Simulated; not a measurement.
# Ag2Au2As2, PBE: a self-consistent calculation at fixed positions

Program: an electronic-structure code (development build), plane waves with its own PAW datasets. The cell is a known structure type with other elements put in, then strained and with its atoms displaced. It was generated, and needn't be a real material.

## Input

Lengths are in Å, energies in eV and positions fractional. Keys for the starting density, mixing and convergence are left out.

```yaml
crystal:
  lattice:
    - [3.940548, -0.002224, -0.006621]
    - [-0.002224, 3.941584, 0.000328]
    - [-0.011533, 0.000571, 6.881104]
  atoms:
    - { symbol: Ag, position: [0.98446, 0.490151, 0.326396] }
    - { symbol: Ag, position: [0.579899, 0.031874, 0.616558] }
    - { symbol: Au, position: [0.005597, 0.114723, 0.972435] }
    - { symbol: Au, position: [0.496487, 0.492344, 0.974838] }
    - { symbol: As, position: [0.987969, 0.47061, 0.770956] }
    - { symbol: As, position: [0.421423, 0.971866, 0.241879] }
kpoints:
  mp_grid: { grid: [5, 5, 3], shift: [0.0, 0.5, 0.5] }
magnetization:
  spin_polarized: false
scf:
  occupations: { method: fermi_dirac }
  lower_state_search: "off"
hamiltonian:
  pseudopotentials: { kind: paw }
  xc: pbe
basis:
  ecutwfc: 420
```

## Result

- Free energy: -51186.0430 eV per cell, -8531.0072 eV per atom (its zero depends on the PAW datasets)
- Energy extrapolated to zero smearing: -51186.0035 eV per cell
- Valence electrons: 106
- k-points at the start of the run: 38
- Spin: not polarised

Electrons near each atom are the smooth valence density's integral over a sphere (radii in Å: Ag 1.40, Au 1.40, As 1.40). The spheres may overlap, only waves up to 11 Å⁻¹ are summed, and the values aren't ionic charges.

| Atom | Electrons |
|---|---|
| Ag 1 | 18.03 |
| Ag 2 | 18.03 |
| Au 3 | 18.73 |
| Au 4 | 18.35 |
| As 5 | 15.31 |
| As 6 | 14.15 |

Long-wave Fourier components of the smooth valence density, as its integral over the cell times exp(-iG·r), in electrons:

| h k l | d, Å | Re | Im |
|---|---|---|---|
| 0 0 1 | 6.881 | 15.3 | 1.74 |
| 0 1 0 | 3.942 | -3.78 | -14.0 |
| 1 0 0 | 3.941 | 3.07 | 3.12 |
| 0 0 2 | 3.441 | -3.20 | 7.82 |
| 1 0 -1 | 3.425 | 12.5 | -6.69 |
| 0 1 1 | 3.420 | -1.23 | -7.25 |
| 0 1 -1 | 3.420 | -14.3 | -6.36 |
| 1 0 1 | 3.415 | -5.57 | -6.12 |
| 1 -1 0 | 2.788 | -22.5 | 7.86 |
| 1 1 0 | 2.785 | -18.7 | -9.25 |
| 1 0 -2 | 2.596 | -12.5 | -19.4 |
| 0 1 2 | 2.592 | 6.25 | -30.4 |
| 0 1 -2 | 2.592 | 3.44 | 17.2 |
| 1 0 2 | 2.587 | -4.28 | 25.3 |

This state isn't known to be the ground state.
